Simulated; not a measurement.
# BiRbTe6, PBE: a self-consistent calculation at fixed positions

Program: an electronic-structure code (development build), plane waves with its own PAW datasets. The cell is a known structure type with other elements put in, at an estimated volume. It was generated, and needn't be a real material.

## Input

Lengths are in Å, energies in eV and positions fractional. Keys for the starting density, mixing and convergence are left out.

```yaml
crystal:
  lattice:
    - [4.775677, 2.757235, 3.256861]
    - [-4.775677, 2.757235, 3.256861]
    - [0.0, -5.514483, 3.256861]
  atoms:
    - { symbol: Bi, position: [0.0, 0.0, 0.0] }
    - { symbol: Rb, position: [0.5, 0.5, 0.5] }
    - { symbol: Te, position: [0.716, 0.789, 0.103] }
    - { symbol: Te, position: [0.103, 0.716, 0.789] }
    - { symbol: Te, position: [0.789, 0.103, 0.716] }
    - { symbol: Te, position: [0.284, 0.211, 0.897] }
    - { symbol: Te, position: [0.897, 0.284, 0.211] }
    - { symbol: Te, position: [0.211, 0.897, 0.284] }
kpoints:
  mp_grid: { grid: [3, 3, 3], shift: [0.5, 0.5, 0.5] }
magnetization:
  spin_polarized: false
scf:
  occupations: { method: fermi_dirac, width: 0.0476 }
  lower_state_search: "off"
hamiltonian:
  pseudopotentials: { kind: paw }
  xc: pbe
basis:
  ecutwfc: 420
```

## Result

- Free energy: -57525.9457 eV per cell, -7190.7432 eV per atom (its zero depends on the PAW datasets)
- Energy extrapolated to zero smearing: -57525.9168 eV per cell
- Valence electrons: 120
- k-points at the start of the run: 6
- Spin: not polarised

Electrons near each atom are the smooth valence density's integral over a sphere (radii in Å: Bi 1.40, Rb 1.40, Te 1.40). The spheres may overlap, only waves up to 11 Å⁻¹ are summed, and the values aren't ionic charges.

| Atom | Electrons |
|---|---|
| Bi 1 | 14.53 |
| Rb 2 | 7.47 |
| Te 3 | 14.35 |
| Te 4 | 14.35 |
| Te 5 | 14.35 |
| Te 6 | 14.35 |
| Te 7 | 14.35 |
| Te 8 | 14.35 |

Long-wave Fourier components of the smooth valence density, as its integral over the cell times exp(-iG·r), in electrons:

| h k l | d, Å | Re | Im |
|---|---|---|---|
| 0 0 1 | 6.313 | 28.4 | 0.00 |
| 0 1 0 | 6.313 | 28.4 | 0.00 |
| 1 0 0 | 6.313 | 28.4 | 0.00 |
| 0 1 -1 | 4.776 | 11.1 | 0.00 |
| 1 0 -1 | 4.776 | 11.1 | 0.00 |
| 1 -1 0 | 4.776 | 11.1 | 0.00 |
| 1 0 1 | 4.206 | 20.8 | 0.00 |
| 0 1 1 | 4.206 | 20.8 | 0.00 |
| 1 1 0 | 4.206 | 20.8 | 0.00 |
| 1 1 -1 | 3.809 | 18.1 | 0.00 |
| 1 -1 1 | 3.809 | 18.1 | 0.00 |
| 1 -1 -1 | 3.809 | 18.1 | 0.00 |
| 1 1 1 | 3.257 | -42.8 | 0.00 |
| 0 0 2 | 3.157 | -17.1 | 0.00 |

This state isn't known to be the ground state.
